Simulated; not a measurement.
# CrCaF6, r2SCAN +U with spin-orbit coupling: a self-consistent calculation at fixed positions

Program: an electronic-structure code (development build), plane waves with its own PAW datasets. The cell matches entry 1525280 of the Crystallography Open Database, at 0.983 times its volume per atom.

## Input

Lengths are in Å, energies in eV and positions fractional. Keys for the starting density, mixing and convergence are left out.

```yaml
crystal:
  lattice:
    - [2.652815, 4.594809, 0.0]
    - [-2.652815, 4.594809, 0.0]
    - [0.0, -3.063206, 4.69082]
  atoms:
    - { symbol: Cr, position: [0.0, 0.0, 0.0], spin: 3, spin_axis: [0.11428, 0.70871, -0.69618] }
    - { symbol: Ca, position: [0.5, 0.5, 0.5] }
    - { symbol: F, position: [0.22, 0.63, 0.775] }
    - { symbol: F, position: [0.925, 0.22, 0.775] }
    - { symbol: F, position: [0.63, 0.925, 0.775] }
    - { symbol: F, position: [0.78, 0.37, 0.225] }
    - { symbol: F, position: [0.075, 0.78, 0.225] }
    - { symbol: F, position: [0.37, 0.075, 0.225] }
kpoints:
  mp_grid: { grid: [4, 4, 4], shift: [0.0, 0.0, 0.5] }
magnetization:
  noncollinear: true
  spin_orbit: true
scf:
  occupations: { method: fermi_dirac }
hamiltonian:
  pseudopotentials: { kind: paw_fr }
  xc: r2scan
  hubbard:
    projectors: all-electron-ortho-atomic
    sites: [{ species: Cr, l: d, u_eff: 2.45 }]
basis:
  ecutwfc: 500
```

## Result

- Free energy: -10068.1553 eV per cell, -1258.5194 eV per atom (its zero depends on the PAW datasets)
- Energy extrapolated to zero smearing: -10068.1550 eV per cell
- Valence electrons: 66
- k-points at the start of the run: 32
- Spin: spinor wavefunctions
- Total spin moment of the cell: about (0.2, 1.4, -1.4) μB

Electrons near each atom are the smooth valence density's integral over a sphere (radii in Å: Cr 1.40, Ca 1.40, F 0.96). The spheres may overlap, only waves up to 11 Å⁻¹ are summed, and the values aren't ionic charges. The spin moments are the program's own, under a smooth weight round each atom that overlaps its neighbours', so an atom can show some of a neighbour's spin and they needn't add up to the total.

| Atom | Electrons | Spin moment (x, y, z), μB |
|---|---|---|
| Cr 1 | 14.30 | 0.21, 1.34, -1.31 |
| Ca 2 | 8.48 | 0.00, 0.00, 0.00 |
| F 3 | 6.73 | 0.01, 0.08, -0.07 |
| F 4 | 6.73 | 0.01, 0.08, -0.07 |
| F 5 | 6.73 | 0.01, 0.08, -0.07 |
| F 6 | 6.73 | 0.01, 0.08, -0.07 |
| F 7 | 6.73 | 0.01, 0.08, -0.07 |
| F 8 | 6.73 | 0.01, 0.08, -0.07 |

Eigenvalues of the Hubbard occupation matrices (spin and orbital together):

- Cr 1 3d: 0.12 0.12 0.16 0.27 0.27 0.28 0.34 0.34 0.96 0.96

Long-wave Fourier components of the smooth valence density, as its integral over the cell times exp(-iG·r), in electrons:

| h k l | d, Å | Re | Im |
|---|---|---|---|
| 0 0 1 | 4.691 | 9.84 | 0.00 |
| 0 1 0 | 4.368 | 8.70 | 0.00 |
| 1 0 0 | 4.368 | 8.70 | 0.00 |
| 1 1 -1 | 4.368 | 8.70 | 0.00 |
| 0 1 -1 | 3.847 | 20.0 | 0.00 |
| 1 0 -1 | 3.847 | 20.0 | 0.00 |
| 1 1 0 | 3.847 | 20.0 | 0.00 |
| 0 1 1 | 2.793 | 12.5 | 0.00 |
| 1 0 1 | 2.793 | 12.5 | 0.00 |
| 1 1 -2 | 2.793 | 12.5 | 0.00 |
| 1 -1 0 | 2.653 | -0.95 | 0.00 |
| 1 2 -1 | 2.653 | -0.95 | 0.00 |
| 2 1 -1 | 2.653 | -0.95 | 0.00 |
| 0 1 -2 | 2.400 | 0.18 | 0.00 |

This state isn't known to be the ground state.
